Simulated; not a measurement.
# Pb3Th, a composed functional: a self-consistent calculation at fixed positions

Program: an electronic-structure code (development build), plane waves with its own PAW datasets. The cell is a known structure type with other elements put in, at an estimated volume, with no exact symmetry. It was generated, and needn't be a real material.

## Input

Lengths are in Å, energies in eV and positions fractional. Keys for the starting density, mixing and convergence are left out.

```yaml
crystal:
  lattice:
    - [4.88929879, -0.06105976, -0.06590415]
    - [-0.06105976, 4.7586747, -0.03751311]
    - [-0.06590415, -0.03751311, 4.78057203]
  atoms:
    - { symbol: Pb, position: [0.977714, 0.493192, 0.471716] }
    - { symbol: Pb, position: [0.435349, 0.981443, 0.505719] }
    - { symbol: Pb, position: [0.459281, 0.493826, 0.030688] }
    - { symbol: Th, position: [0.055917, 0.035971, 0.006288] }
kpoints:
  mp_grid: { grid: [4, 4, 4], shift: [0.0, 0.0, 0.0] }
magnetization:
  spin_polarized: false
scf:
  occupations: { method: fermi_dirac }
  lower_state_search: "off"
hamiltonian:
  pseudopotentials: { kind: paw }
  xc: { exchange: { rpw86: 0.87, pbe: 0.13 }, correlation: pbesol }
basis:
  ecutwfc: 420
```

## Result

- Free energy: -49322.6597 eV per cell, -12330.6649 eV per atom (its zero depends on the PAW datasets)
- Energy extrapolated to zero smearing: -49322.6116 eV per cell
- Valence electrons: 54
- k-points at the start of the run: 36
- Spin: not polarised

Electrons near each atom are the smooth valence density's integral over a sphere (radii in Å: Pb 1.40, Th 1.40). The spheres may overlap, only waves up to 11 Å⁻¹ are summed, and the values aren't ionic charges.

| Atom | Electrons |
|---|---|
| Pb 1 | 12.19 |
| Pb 2 | 12.22 |
| Pb 3 | 12.22 |
| Th 4 | 8.67 |

Long-wave Fourier components of the smooth valence density, as its integral over the cell times exp(-iG·r), in electrons:

| h k l | d, Å | Re | Im |
|---|---|---|---|
| 1 0 0 | 4.887 | -2.58 | -8.12 |
| 0 0 1 | 4.779 | -3.30 | -3.83 |
| 0 1 0 | 4.757 | -3.52 | -1.30 |
| 1 0 -1 | 3.465 | -3.93 | -1.31 |
| 1 -1 0 | 3.453 | -3.55 | -2.12 |
| 0 1 -1 | 3.399 | -3.55 | -5.25 |
| 1 0 1 | 3.370 | -4.29 | -2.02 |
| 1 1 0 | 3.366 | -3.70 | -5.95 |
| 0 1 1 | 3.344 | -4.03 | 1.17 |
| 1 -1 -1 | 2.809 | 23.2 | 4.16 |
| 1 1 -1 | 2.792 | 21.6 | 5.24 |
| 1 -1 1 | 2.789 | 23.4 | 3.21 |
| 1 1 1 | 2.713 | 21.2 | 4.39 |
| 2 0 0 | 2.443 | 16.4 | 7.17 |

This state isn't known to be the ground state.
